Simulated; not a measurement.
# SSb, r2SCAN: a self-consistent calculation at fixed positions

Program: an electronic-structure code (development build), plane waves with its own PAW datasets. The cell is a known structure type with other elements put in, then strained and with its atoms displaced. It was generated, and needn't be a real material.

## Input

Lengths are in Å, energies in eV and positions fractional. Keys for the starting density, mixing and convergence are left out.

```yaml
crystal:
  lattice:
    - [0.007197, 3.014221, 2.994943]
    - [3.019228, -0.013111, 3.015251]
    - [3.006303, 3.021604, -0.000186]
  atoms:
    - { symbol: S, position: [0.053344, 0.919373, 0.96018] }
    - { symbol: Sb, position: [0.495886, 0.4982, 0.501877] }
kpoints:
  mp_grid: { grid: [5, 5, 5], shift: [0.0, 0.0, 0.0] }
magnetization:
  spin_polarized: false
scf:
  occupations: { method: fermi_dirac, width: 0.055 }
  lower_state_search: "off"
hamiltonian:
  pseudopotentials: { kind: paw }
  xc: r2scan
basis:
  ecutwfc: 500
```

## Result

- Free energy: -7404.4672 eV per cell, -3702.2336 eV per atom (its zero depends on the PAW datasets)
- Energy extrapolated to zero smearing: -7404.4574 eV per cell
- Valence electrons: 21
- k-points at the start of the run: 63
- Spin: not polarised

Electrons near each atom are the smooth valence density's integral over a sphere (radii in Å: S 1.32, Sb 1.40). The spheres may overlap, only waves up to 11 Å⁻¹ are summed, and the values aren't ionic charges.

| Atom | Electrons |
|---|---|
| S 1 | 5.12 |
| Sb 2 | 12.81 |

Long-wave Fourier components of the smooth valence density, as its integral over the cell times exp(-iG·r), in electrons:

| h k l | d, Å | Re | Im |
|---|---|---|---|
| 0 1 0 | 3.497 | -7.00 | 1.45 |
| 0 0 1 | 3.477 | -6.70 | 0.92 |
| 1 1 1 | 3.477 | -6.87 | 1.06 |
| 1 0 0 | 3.466 | -6.76 | -1.30 |
| 1 0 1 | 3.024 | 11.4 | -0.10 |
| 0 1 1 | 3.009 | 10.8 | 1.88 |
| 1 1 0 | 3.005 | 11.3 | 0.78 |
| 0 1 -1 | 2.139 | 7.31 | 0.41 |
| 1 -1 0 | 2.135 | 7.02 | -0.69 |
| 1 2 1 | 2.134 | 6.94 | 1.07 |
| 1 1 2 | 2.131 | 7.14 | 0.75 |
| 2 1 1 | 2.124 | 7.25 | 0.41 |
| 1 0 -1 | 2.119 | 7.14 | -0.34 |
| 1 -1 1 | 1.827 | -4.91 | -0.29 |

This state isn't known to be the ground state.
